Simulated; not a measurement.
# FeO3Ba, a composed functional: a self-consistent calculation at fixed positions

Program: an electronic-structure code (development build), plane waves with its own PAW datasets. The cell is strained, with displaced atoms. It was generated, and needn't be a real material.

## Input

Lengths are in Å, energies in eV and positions fractional. Keys for the starting density, mixing and convergence are left out.

```yaml
crystal:
  lattice:
    - [4.013596, -0.040687, 0.016565]
    - [-0.040687, 4.039716, -0.028873]
    - [0.016565, -0.028873, 4.090209]
  atoms:
    - { symbol: Fe, position: [0.473498, 0.473845, 0.46838], spin: 4.0 }
    - { symbol: O, position: [0.507479, 0.50452, 0.947858] }
    - { symbol: O, position: [0.013977, 0.533739, 0.471476] }
    - { symbol: O, position: [0.519215, 0.99108, 0.454272] }
    - { symbol: Ba, position: [0.003961, 0.974898, 0.985566] }
kpoints:
  mp_grid: { grid: [3, 3, 3], shift: [0, 0, 0] }
magnetization:
  spin_polarized: true
scf:
  occupations: { method: fermi_dirac }
hamiltonian:
  pseudopotentials: { kind: paw }
  xc:
    exchange: pbe
    correlation: pbe
    exx: { coeff: 0.367, omega: 0.243 }
basis:
  ecutwfc: 420
```

## Result

The hybrid ran on the mesh above. Its free energy and density were then corrected to a 5×5×5 mesh, by adding the change that a PBE run showed between the two meshes.

- Free energy: -12138.5270 eV per cell, -2427.7054 eV per atom (its zero depends on the PAW datasets)
- Valence electrons: 44
- k-points at the start of the run: 14
- Spin: collinear
- Total spin moment of the cell: about 4.0 μB

Electrons near each atom are the smooth valence density's integral over a sphere (radii in Å: Fe 1.40, O 0.95, Ba 1.40). The spheres may overlap, only waves up to 11 Å⁻¹ are summed, and the values aren't ionic charges. The spin moments are the program's own, from other spheres that don't overlap.

| Atom | Electrons | Spin moment, μB |
|---|---|---|
| Fe 1 | 15.72 | 3.75 |
| O 2 | 5.65 | -0.07 |
| O 3 | 5.68 | -0.01 |
| O 4 | 5.66 | -0.05 |
| Ba 5 | 7.40 | 0.00 |

Long-wave Fourier components of the smooth valence density, as the integral over the cell of the density times exp(-iG·r), in electrons:

| h k l | d, Å | Re | Im |
|---|---|---|---|
| 0 0 1 | 4.090 | -12.3 | -2.73 |
| 0 1 0 | 4.039 | -12.3 | 0.30 |
| 1 0 0 | 4.013 | -12.3 | -1.83 |
| 0 1 -1 | 2.894 | 9.63 | 0.75 |
| 1 0 1 | 2.876 | 8.92 | 3.17 |
| 1 -1 0 | 2.876 | 9.55 | -0.39 |
| 0 1 1 | 2.854 | 9.10 | 1.66 |
| 1 0 -1 | 2.853 | 9.53 | 0.37 |
| 1 1 0 | 2.818 | 8.92 | 5.15 |
| 1 -1 1 | 2.370 | 3.40 | 0.58 |
| 1 -1 -1 | 2.335 | 2.91 | -1.77 |
| 1 1 -1 | 2.325 | 2.50 | -5.59 |
| 1 1 1 | 2.316 | 4.33 | -3.10 |
| 0 0 2 | 2.045 | 16.8 | 8.16 |

This state isn't known to be the ground state. The atoms' spin moments are those before the correction to the finer mesh. A hybrid can settle in a wrong state on a partly filled d or f shell, so these values are doubtful.
